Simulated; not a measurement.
# TaSe2Pb, BLYP: a self-consistent calculation at fixed positions

Program: an electronic-structure code (development build), plane waves with its own PAW datasets. The cell matches entry 1537921 of the Crystallography Open Database, at 0.993 times its volume per atom.

## Input

Lengths are in Å, energies in eV and positions fractional. Keys for the starting density, mixing and convergence are left out.

```yaml
crystal:
  lattice:
    - [3.431928, 0.0, 0.0]
    - [-1.715964, 2.972139, 0.0]
    - [0.0, 0.0, 9.32806]
  atoms:
    - { symbol: Ta, position: [0.3333, 0.6667, 0.5] }
    - { symbol: Se, position: [0.0, 0.0, 0.31] }
    - { symbol: Se, position: [0.0, 0.0, 0.69] }
    - { symbol: Pb, position: [0.0, 0.0, 0.0] }
kpoints:
  mp_grid: { grid: [6, 6, 2], shift: [0.0, 0.0, 0.5] }
magnetization:
  spin_polarized: false
scf:
  occupations: { method: fermi_dirac, width: 0.0338 }
  lower_state_search: "off"
hamiltonian:
  pseudopotentials: { kind: paw }
  xc: blyp
basis:
  ecutwfc: 420
```

## Result

- Free energy: -32853.3544 eV per cell, -8213.3386 eV per atom (its zero depends on the PAW datasets)
- Energy extrapolated to zero smearing: -32853.3447 eV per cell
- Valence electrons: 59
- k-points at the start of the run: 13
- Spin: not polarised

Electrons near each atom are the smooth valence density's integral over a sphere (radii in Å: Ta 1.40, Se 1.40, Pb 1.40). The spheres may overlap, only waves up to 11 Å⁻¹ are summed, and the values aren't ionic charges.

| Atom | Electrons |
|---|---|
| Ta 1 | 11.17 |
| Se 2 | 15.19 |
| Se 3 | 15.19 |
| Pb 4 | 12.01 |

Long-wave Fourier components of the smooth valence density, as its integral over the cell times exp(-iG·r), in electrons:

| h k l | d, Å | Re | Im |
|---|---|---|---|
| 0 0 1 | 9.328 | -10.3 | 0.00 |
| 0 0 2 | 4.664 | 0.35 | 0.00 |
| 0 0 3 | 3.109 | 21.3 | 0.00 |
| 1 0 0 | 2.972 | 25.8 | -5.61 |
| 0 1 0 | 2.972 | 25.8 | 5.61 |
| 1 -1 0 | 2.972 | 25.8 | 5.61 |
| 1 0 1 | 2.832 | 2.31 | 5.26 |
| 1 0 -1 | 2.832 | 2.31 | 5.26 |
| 0 1 1 | 2.832 | 2.31 | -5.26 |
| 0 1 -1 | 2.832 | 2.31 | -5.26 |
| 1 -1 1 | 2.832 | 2.32 | -5.26 |
| 1 -1 -1 | 2.832 | 2.32 | -5.26 |
| 0 1 2 | 2.506 | -10.5 | 4.41 |
| 0 1 -2 | 2.506 | -10.5 | 4.41 |

This state isn't known to be the ground state.
